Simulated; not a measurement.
# AuF5Cu3Te4Ga2, PBE: a self-consistent calculation at fixed positions

Program: an electronic-structure code (development build), plane waves with its own PAW datasets. The cell is a stack of two films. It was generated, and needn't be a real material.

## Input

Lengths are in Å, energies in eV and positions fractional. Keys for the starting density, mixing and convergence are left out.

```yaml
crystal:
  lattice:
    - [5.723799, -0.136415, 0.018608]
    - [-0.113864, 5.582055, -0.095649]
    - [0.03303, -0.178494, 10.102066]
  atoms:
    - { symbol: Au, position: [0.344236, 0.118031, 0.194592] }
    - { symbol: F, position: [0.500345, 0.44038, 0.128981] }
    - { symbol: F, position: [0.182355, 0.806242, 0.257933] }
    - { symbol: F, position: [0.883101, 0.726182, 0.038307] }
    - { symbol: F, position: [0.025522, 0.29368, 0.158979] }
    - { symbol: F, position: [0.652417, 0.972861, 0.237883] }
    - { symbol: Cu, position: [0.831206, 0.632861, 0.201867] }
    - { symbol: Cu, position: [0.046455, 0.408575, 0.393852] }
    - { symbol: Cu, position: [0.018092, 0.914036, 0.732559] }
    - { symbol: Te, position: [0.801192, 0.177265, 0.892231] }
    - { symbol: Te, position: [0.785803, 0.662975, 0.562389] }
    - { symbol: Te, position: [0.288776, 0.666916, 0.88394] }
    - { symbol: Te, position: [0.280778, 0.138838, 0.557627] }
    - { symbol: Ga, position: [0.545997, 0.929112, 0.394069] }
    - { symbol: Ga, position: [0.529721, 0.42901, 0.73197] }
kpoints:
  mp_grid: { grid: [3, 3, 2], shift: [0.5, 0.5, 0.0] }
magnetization:
  spin_polarized: false
scf:
  occupations: { method: fermi_dirac }
  lower_state_search: "off"
hamiltonian:
  pseudopotentials: { kind: paw }
  xc: pbe
basis:
  ecutwfc: 420
```

## Result

- Free energy: -72545.4581 eV per cell, -4836.3639 eV per atom (its zero depends on the PAW datasets)
- Energy extrapolated to zero smearing: -72545.3271 eV per cell
- Valence electrons: 201
- k-points at the start of the run: 10
- Spin: not polarised

Electrons near each atom are the smooth valence density's integral over a sphere (radii in Å: Au 1.40, F 0.96, Cu 1.40, Te 1.40, Ga 1.40). The spheres may overlap, only waves up to 11 Å⁻¹ are summed, and the values aren't ionic charges.

| Atom | Electrons |
|---|---|
| Au 1 | 17.91 |
| F 2 | 6.63 |
| F 3 | 6.66 |
| F 4 | 6.70 |
| F 5 | 6.62 |
| F 6 | 6.81 |
| Cu 7 | 18.64 |
| Cu 8 | 18.17 |
| Cu 9 | 18.55 |
| Te 10 | 13.93 |
| Te 11 | 14.18 |
| Te 12 | 14.01 |
| Te 13 | 14.19 |
| Ga 14 | 12.65 |
| Ga 15 | 12.10 |

Long-wave Fourier components of the smooth valence density, as its integral over the cell times exp(-iG·r), in electrons:

| h k l | d, Å | Re | Im |
|---|---|---|---|
| 0 0 1 | 10.097 | -5.63 | -18.3 |
| 1 0 0 | 5.720 | 16.5 | 2.31 |
| 0 1 0 | 5.575 | 1.21 | 7.18 |
| 0 0 2 | 5.049 | -33.8 | -6.68 |
| 1 0 1 | 4.988 | -1.34 | 8.77 |
| 1 0 -1 | 4.965 | -2.46 | 3.61 |
| 0 1 -1 | 4.954 | -0.21 | -1.94 |
| 0 1 1 | 4.811 | -7.92 | 7.47 |
| 1 -1 0 | 4.083 | 10.9 | -27.4 |
| 1 1 0 | 3.907 | -28.4 | -2.79 |
| 1 -1 1 | 3.825 | -6.30 | 25.1 |
| 0 1 -2 | 3.808 | -12.4 | -6.57 |
| 1 0 2 | 3.795 | 3.80 | 6.71 |
| 1 0 -2 | 3.775 | -7.05 | -2.32 |

This state isn't known to be the ground state.
